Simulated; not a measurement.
# InAg2Tb, PBE: a self-consistent calculation at fixed positions

Program: an electronic-structure code (development build), plane waves with its own PAW datasets. The cell matches entry 1509652 of the Crystallography Open Database, at 1.049 times its volume per atom.

## Input

Lengths are in Å, energies in eV and positions fractional. Keys for the starting density, mixing and convergence are left out.

```yaml
crystal:
  lattice:
    - [0.0, 3.522521, 3.522521]
    - [3.522521, 0.0, 3.522521]
    - [3.522521, 3.522521, 0.0]
  atoms:
    - { symbol: In, position: [0.0, 0.0, 0.0] }
    - { symbol: Ag, position: [0.25, 0.25, 0.25] }
    - { symbol: Ag, position: [0.75, 0.75, 0.75] }
    - { symbol: Tb, position: [0.5, 0.5, 0.5] }
kpoints:
  mp_grid: { grid: [5, 5, 5], shift: [0.0, 0.0, 0.0] }
magnetization:
  spin_polarized: false
scf:
  occupations: { method: fermi_dirac, width: 0.0102 }
  lower_state_search: "off"
hamiltonian:
  pseudopotentials: { kind: paw }
  xc: pbe
basis:
  ecutwfc: 420
```

## Result

- Free energy: -30718.3617 eV per cell, -7679.5904 eV per atom (its zero depends on the PAW datasets)
- Energy extrapolated to zero smearing: -30718.3543 eV per cell
- Valence electrons: 70
- k-points at the start of the run: 10
- Spin: not polarised

Electrons near each atom are the smooth valence density's integral over a sphere (radii in Å: In 1.40, Ag 1.40, Tb 1.40). The spheres may overlap, only waves up to 11 Å⁻¹ are summed, and the values aren't ionic charges.

| Atom | Electrons |
|---|---|
| In 1 | 11.45 |
| Ag 2 | 18.09 |
| Ag 3 | 18.09 |
| Tb 4 | 16.88 |

Long-wave Fourier components of the smooth valence density, as its integral over the cell times exp(-iG·r), in electrons:

| h k l | d, Å | Re | Im |
|---|---|---|---|
| 0 1 0 | 4.067 | -4.66 | 0.00 |
| 1 0 0 | 4.067 | -4.66 | 0.00 |
| 0 0 1 | 4.067 | -4.66 | 0.00 |
| 1 1 1 | 4.067 | -4.66 | 0.00 |
| 1 1 0 | 3.522 | -6.44 | 0.00 |
| 0 1 1 | 3.522 | -6.44 | 0.00 |
| 1 0 1 | 3.522 | -6.44 | 0.00 |
| 0 1 -1 | 2.491 | 37.7 | 0.00 |
| 1 0 -1 | 2.491 | 37.7 | 0.00 |
| 1 -1 0 | 2.491 | 37.7 | 0.00 |
| 1 2 1 | 2.491 | 37.7 | 0.00 |
| 2 1 1 | 2.491 | 37.7 | 0.00 |
| 1 1 2 | 2.491 | 37.7 | 0.00 |
| 0 2 1 | 2.124 | -3.25 | 0.00 |

A later search on this cell and these settings reached a state 40 meV per atom lower, so the state above isn't the ground state.
